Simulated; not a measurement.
# K4I3, r2SCAN: a self-consistent calculation at fixed positions

Program: an electronic-structure code (development build), plane waves with its own PAW datasets. The cell is a crystal's, with a point defect. It was generated, and needn't be a real material.

## Input

Lengths are in Å, energies in eV and positions fractional. Keys for the starting density, mixing and convergence are left out.

```yaml
crystal:
  lattice:
    - [7.039435, -0.020239, -0.076135]
    - [-0.020239, 6.967532, 0.057882]
    - [-0.076135, 0.057882, 6.821804]
  atoms:
    - { symbol: K, position: [0.033679, 0.994398, 0.978546] }
    - { symbol: K, position: [0.469115, 0.462505, 0.992132] }
    - { symbol: K, position: [0.516693, 0.008824, 0.556751] }
    - { symbol: K, position: [0.002852, 0.509407, 0.498327] }
    - { symbol: I, position: [0.95215, 0.485546, 0.032802] }
    - { symbol: I, position: [0.05306, 0.967447, 0.52853] }
    - { symbol: I, position: [0.547898, 0.958485, 0.938033] }
kpoints:
  mp_grid: { grid: [3, 3, 3], shift: [0.5, 0.0, 0.5] }
magnetization:
  spin_polarized: false
scf:
  occupations: { method: fermi_dirac, width: 0.0834 }
  lower_state_search: "off"
hamiltonian:
  pseudopotentials: { kind: paw }
  xc: r2scan
basis:
  ecutwfc: 500
```

## Result

- Free energy: -28762.1684 eV per cell, -4108.8812 eV per atom (its zero depends on the PAW datasets)
- Energy extrapolated to zero smearing: -28762.1357 eV per cell
- Valence electrons: 87
- k-points at the start of the run: 14
- Spin: not polarised

Electrons near each atom are the smooth valence density's integral over a sphere (radii in Å: K 1.40, I 1.40). The spheres may overlap, only waves up to 11 Å⁻¹ are summed, and the values aren't ionic charges.

| Atom | Electrons |
|---|---|
| K 1 | 7.84 |
| K 2 | 7.81 |
| K 3 | 7.95 |
| K 4 | 7.83 |
| I 5 | 15.15 |
| I 6 | 15.17 |
| I 7 | 15.23 |

Long-wave Fourier components of the smooth valence density, as its integral over the cell times exp(-iG·r), in electrons:

| h k l | d, Å | Re | Im |
|---|---|---|---|
| 1 0 0 | 7.038 | 14.5 | 1.64 |
| 0 1 0 | 6.967 | 14.7 | 4.19 |
| 0 0 1 | 6.820 | 14.4 | 9.43 |
| 1 -1 0 | 4.965 | -13.6 | -4.53 |
| 1 0 -1 | 4.952 | -12.7 | 16.4 |
| 1 1 0 | 4.938 | -13.5 | -3.22 |
| 0 1 1 | 4.915 | -15.7 | 11.3 |
| 1 0 1 | 4.845 | -12.4 | 1.71 |
| 0 1 -1 | 4.833 | -11.8 | -15.4 |
| 1 -1 -1 | 4.067 | -6.58 | 8.83 |
| 1 1 -1 | 4.006 | -10.4 | -1.41 |
| 1 1 1 | 3.993 | -12.8 | -3.68 |
| 1 -1 1 | 3.963 | -10.0 | 7.53 |
| 2 0 0 | 3.519 | 49.9 | -8.73 |

This state isn't known to be the ground state.
